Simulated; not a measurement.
# Ge2ThPd2, a composed functional: a self-consistent calculation at fixed positions

Program: an electronic-structure code (development build), plane waves with its own PAW datasets. The cell is a known structure type with other elements put in, at an estimated volume. It was generated, and needn't be a real material.

## Input

Lengths are in Å, energies in eV and positions fractional. Keys for the starting density, mixing and convergence are left out.

```yaml
crystal:
  lattice:
    - [0.0, 4.257755, 0.0]
    - [4.257755, 0.0, 0.0]
    - [2.128877, 2.128877, -4.907408]
  atoms:
    - { symbol: Ge, position: [0.375, 0.375, 0.25] }
    - { symbol: Ge, position: [0.625, 0.625, 0.75] }
    - { symbol: Th, position: [0.0, 0.0, 0.0] }
    - { symbol: Pd, position: [0.75, 0.25, 0.5] }
    - { symbol: Pd, position: [0.25, 0.75, 0.5] }
kpoints:
  mp_grid: { grid: [5, 5, 4], shift: [0.5, 0.5, 0.5] }
magnetization:
  spin_polarized: false
scf:
  occupations: { method: fermi_dirac }
  lower_state_search: "off"
hamiltonian:
  pseudopotentials: { kind: paw }
  xc: { exchange: r2scan, correlation: pbe }
basis:
  ecutwfc: 500
```

## Result

- Free energy: -35821.7297 eV per cell, -7164.3459 eV per atom (its zero depends on the PAW datasets)
- Energy extrapolated to zero smearing: -35821.7005 eV per cell
- Valence electrons: 76
- k-points at the start of the run: 30
- Spin: not polarised

Electrons near each atom are the smooth valence density's integral over a sphere (radii in Å: Ge 1.40, Th 1.40, Pd 1.40). The spheres may overlap, only waves up to 11 Å⁻¹ are summed, and the values aren't ionic charges.

| Atom | Electrons |
|---|---|
| Ge 1 | 13.48 |
| Ge 2 | 13.48 |
| Th 3 | 8.43 |
| Pd 4 | 17.69 |
| Pd 5 | 17.69 |

Long-wave Fourier components of the smooth valence density, as its integral over the cell times exp(-iG·r), in electrons:

| h k l | d, Å | Re | Im |
|---|---|---|---|
| 0 0 1 | 4.907 | -22.8 | 0.00 |
| 0 1 1 | 3.906 | -9.80 | 0.00 |
| 1 0 0 | 3.906 | -9.80 | 0.00 |
| 0 1 0 | 3.906 | -9.80 | 0.00 |
| 1 0 1 | 3.906 | -9.80 | 0.00 |
| 1 1 1 | 3.011 | -0.33 | 0.00 |
| 1 -1 0 | 3.011 | -0.33 | 0.00 |
| 0 1 2 | 2.594 | 15.1 | 0.00 |
| 0 1 -1 | 2.594 | 15.1 | 0.00 |
| 1 0 2 | 2.594 | 15.1 | 0.00 |
| 1 0 -1 | 2.594 | 15.1 | 0.00 |
| 1 1 0 | 2.566 | 22.9 | 0.00 |
| 1 1 2 | 2.566 | 22.9 | 0.00 |
| 1 -1 1 | 2.566 | 22.9 | 0.00 |

This state isn't known to be the ground state.
